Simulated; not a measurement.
# NaNiO2, HSE06: a self-consistent calculation at fixed positions

Program: an electronic-structure code (development build), plane waves with its own PAW datasets. The cell is a known structure type with other elements put in, at an estimated volume. It was generated, and needn't be a real material.

## Input

Lengths are in Å, energies in eV and positions fractional. Keys for the starting density, mixing and convergence are left out.

```yaml
crystal:
  lattice:
    - [1.408743, 2.440014, 0.0]
    - [-1.408743, 2.440014, 0.0]
    - [0.0, -1.626676, 5.200101]
  atoms:
    - { symbol: Na, position: [0.0, 0.0, 0.0] }
    - { symbol: Ni, position: [0.5, 0.5, 0.5], spin: 2.0 }
    - { symbol: O, position: [0.228, 0.228, 0.684] }
    - { symbol: O, position: [0.772, 0.772, 0.316] }
kpoints:
  mp_grid: { grid: [7, 7, 4], shift: [0, 0, 0] }
magnetization:
  spin_polarized: true
scf:
  occupations: { method: fermi_dirac }
hamiltonian:
  pseudopotentials: { kind: paw }
  xc: hse06
basis:
  ecutwfc: 420
```

## Result

- Free energy: -8458.2362 eV per cell, -2114.5590 eV per atom (its zero depends on the PAW datasets)
- Energy extrapolated to zero smearing: -8458.2273 eV per cell
- Valence electrons: 39
- k-points at the start of the run: 60
- Spin: collinear
- Total spin moment of the cell: about 1.0 μB

Electrons near each atom are the smooth valence density's integral over a sphere (radii in Å: Na 1.40, Ni 1.38, O 0.95). The spheres may overlap, only waves up to 11 Å⁻¹ are summed, and the values aren't ionic charges. The spin moments are the program's own, from other spheres that don't overlap.

| Atom | Electrons | Spin moment, μB |
|---|---|---|
| Na 1 | 8.66 | 0.01 |
| Ni 2 | 19.08 | 1.05 |
| O 3 | 5.80 | -0.05 |
| O 4 | 5.80 | -0.05 |

Long-wave Fourier components of the smooth valence density, as its integral over the cell times exp(-iG·r), in electrons:

| h k l | d, Å | Re | Im |
|---|---|---|---|
| 0 0 1 | 5.200 | -12.6 | 0.00 |
| 0 0 2 | 2.600 | 13.2 | 0.00 |
| 0 1 0 | 2.411 | -4.89 | 0.00 |
| 1 1 -1 | 2.411 | -4.89 | 0.00 |
| 1 0 0 | 2.411 | -4.89 | 0.00 |
| 1 1 0 | 2.329 | 10.5 | 0.00 |
| 0 1 -1 | 2.329 | 10.5 | 0.00 |
| 1 0 -1 | 2.329 | 10.5 | 0.00 |
| 0 1 1 | 2.068 | 21.6 | 0.00 |
| 1 0 1 | 2.068 | 21.6 | 0.00 |
| 1 1 -2 | 2.068 | 21.6 | 0.00 |
| 0 1 -2 | 1.922 | -1.32 | 0.00 |
| 1 1 1 | 1.922 | -1.32 | 0.00 |
| 1 0 -2 | 1.922 | -1.32 | 0.00 |

A later search on this cell and these settings reached a state 44 meV per atom lower, so the state above isn't the ground state.
